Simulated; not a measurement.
# Ni2Bi4, a composed functional: a self-consistent calculation at fixed positions

Program: an electronic-structure code (development build), plane waves with its own PAW datasets. The cell is strained, with displaced atoms. It was generated, and needn't be a real material.

## Input

Lengths are in Å, energies in eV and positions fractional. Keys for the starting density, mixing and convergence are left out.

```yaml
crystal:
  lattice:
    - [0.000373, 4.251279, -0.03398]
    - [6.528021, -2.125049, 0.00382]
    - [1.082351, 0.0456, -5.614778]
  atoms:
    - { symbol: Ni, position: [0.230145, 0.47278, 0.665037], spin: 2.0 }
    - { symbol: Ni, position: [0.793313, 0.53713, 0.331572], spin: 2.0 }
    - { symbol: Bi, position: [0.43104, 0.793417, 0.296806] }
    - { symbol: Bi, position: [0.513127, 0.167247, 0.663313] }
    - { symbol: Bi, position: [0.16947, 0.31186, 0.194184] }
    - { symbol: Bi, position: [0.821131, 0.682586, 0.834814] }
kpoints:
  mp_grid: { grid: [3, 2, 2], shift: [0, 0, 0] }
magnetization:
  spin_polarized: true
scf:
  occupations: { method: fermi_dirac }
hamiltonian:
  pseudopotentials: { kind: paw }
  xc:
    exchange: pbe
    correlation: pbe
    exx: { coeff: 0.163, omega: 0.128 }
basis:
  ecutwfc: 420
```

## Result

The hybrid ran on the mesh above. Its free energy and density were then corrected to a 5×3×3 mesh, by adding the change that a PBE run showed between the two meshes.

- Free energy: -61272.4609 eV per cell, -10212.0768 eV per atom (its zero depends on the PAW datasets)
- Valence electrons: 96
- k-points at the start of the run: 8
- Spin: collinear, with every site's spin moment under 0.01 μB

Electrons near each atom are the smooth valence density's integral over a sphere (radii in Å: Ni 1.38, Bi 1.40). The spheres may overlap, only waves up to 11 Å⁻¹ are summed, and the values aren't ionic charges.

| Atom | Electrons |
|---|---|
| Ni 1 | 17.52 |
| Ni 2 | 17.63 |
| Bi 3 | 12.83 |
| Bi 4 | 12.76 |
| Bi 5 | 12.76 |
| Bi 6 | 12.74 |

Long-wave Fourier components of the smooth valence density, as its integral over the cell times exp(-iG·r), in electrons:

| h k l | d, Å | Re | Im |
|---|---|---|---|
| 0 1 0 | 6.408 | -33.3 | 2.08 |
| 0 0 1 | 5.612 | -16.0 | -2.35 |
| 0 1 1 | 4.690 | 13.7 | 4.98 |
| 1 -1 0 | 4.038 | 0.66 | -0.50 |
| 1 0 0 | 4.031 | -4.02 | -3.58 |
| 0 1 -1 | 3.871 | 2.74 | 1.05 |
| 1 0 1 | 3.398 | 13.6 | 0.14 |
| 1 -1 -1 | 3.350 | 9.04 | -1.49 |
| 1 -1 1 | 3.210 | 7.90 | 2.39 |
| 0 2 0 | 3.204 | 2.84 | -4.91 |
| 1 0 -1 | 3.163 | 0.42 | 4.78 |
| 0 2 1 | 3.044 | -2.24 | 6.29 |
| 1 -2 0 | 3.018 | -12.9 | -0.39 |
| 1 1 0 | 3.009 | -28.4 | -0.26 |

This state isn't known to be the ground state.
